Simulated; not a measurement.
# Ga9Rb3, PBE: a self-consistent calculation at fixed positions

Program: an electronic-structure code (development build), plane waves with its own PAW datasets. The cell is a known structure type with other elements put in, at an estimated volume. It was generated, and needn't be a real material.

## Input

Lengths are in Å, energies in eV and positions fractional. Keys for the starting density, mixing and convergence are left out.

```yaml
crystal:
  lattice:
    - [0.0, 6.382883, 0.0]
    - [6.382883, 0.0, 0.0]
    - [3.191442, 3.191442, -7.52312]
  atoms:
    - { symbol: Ga, position: [0.3931, 0.6985, 0.2138] }
    - { symbol: Ga, position: [0.3015, 0.6069, 0.7862] }
    - { symbol: Ga, position: [0.3931, 0.0877, 0.2138] }
    - { symbol: Ga, position: [0.9123, 0.6069, 0.7862] }
    - { symbol: Ga, position: [0.2217, 0.428, 0.5566] }
    - { symbol: Ga, position: [0.572, 0.7783, 0.4434] }
    - { symbol: Ga, position: [0.2217, 0.0154, 0.5566] }
    - { symbol: Ga, position: [0.9846, 0.7783, 0.4434] }
    - { symbol: Rb, position: [0.8725, 0.3725, 0.255] }
    - { symbol: Rb, position: [0.6275, 0.1275, 0.745] }
    - { symbol: Rb, position: [0.0, 0.0, 0.0] }
    - { symbol: Ga, position: [0.5, 0.5, 0.0] }
kpoints:
  mp_grid: { grid: [3, 3, 3], shift: [0.0, 0.0, 0.0] }
magnetization:
  spin_polarized: false
scf:
  occupations: { method: methfessel_paxton, width: 0.1887 }
  lower_state_search: "off"
hamiltonian:
  pseudopotentials: { kind: paw }
  xc: pbe
basis:
  ecutwfc: 420
```

## Result

- Free energy: -43850.9618 eV per cell, -3654.2468 eV per atom (its zero depends on the PAW datasets)
- Energy extrapolated to zero smearing: -43850.9680 eV per cell
- Valence electrons: 144
- k-points at the start of the run: 6
- Spin: not polarised

Electrons near each atom are the smooth valence density's integral over a sphere (radii in Å: Ga 1.40, Rb 1.40). The spheres may overlap, only waves up to 11 Å⁻¹ are summed, and the values aren't ionic charges.

| Atom | Electrons |
|---|---|
| Ga 1 | 12.01 |
| Ga 2 | 12.01 |
| Ga 3 | 12.01 |
| Ga 4 | 12.01 |
| Ga 5 | 11.93 |
| Ga 6 | 11.93 |
| Ga 7 | 11.93 |
| Ga 8 | 11.93 |
| Rb 9 | 7.51 |
| Rb 10 | 7.51 |
| Rb 11 | 7.48 |
| Ga 12 | 12.11 |

Long-wave Fourier components of the smooth valence density, as its integral over the cell times exp(-iG·r), in electrons:

| h k l | d, Å | Re | Im |
|---|---|---|---|
| 0 0 1 | 7.523 | -15.1 | 0.00 |
| 0 1 0 | 5.876 | -11.5 | 26.1 |
| 0 1 1 | 5.876 | -11.5 | -26.1 |
| 1 0 0 | 5.876 | -11.5 | -26.1 |
| 1 0 1 | 5.876 | -11.5 | 26.1 |
| 1 1 1 | 4.513 | 1.81 | 0.00 |
| 1 -1 0 | 4.513 | 1.81 | 0.00 |
| 0 1 2 | 3.944 | -12.4 | -4.81 |
| 0 1 -1 | 3.944 | -12.4 | 4.81 |
| 1 0 2 | 3.944 | -12.4 | 4.81 |
| 1 0 -1 | 3.944 | -12.4 | -4.81 |
| 1 1 2 | 3.870 | 2.29 | 0.00 |
| 1 -1 1 | 3.870 | 2.29 | 0.00 |
| 1 1 0 | 3.870 | 2.29 | 0.00 |

This state isn't known to be the ground state.
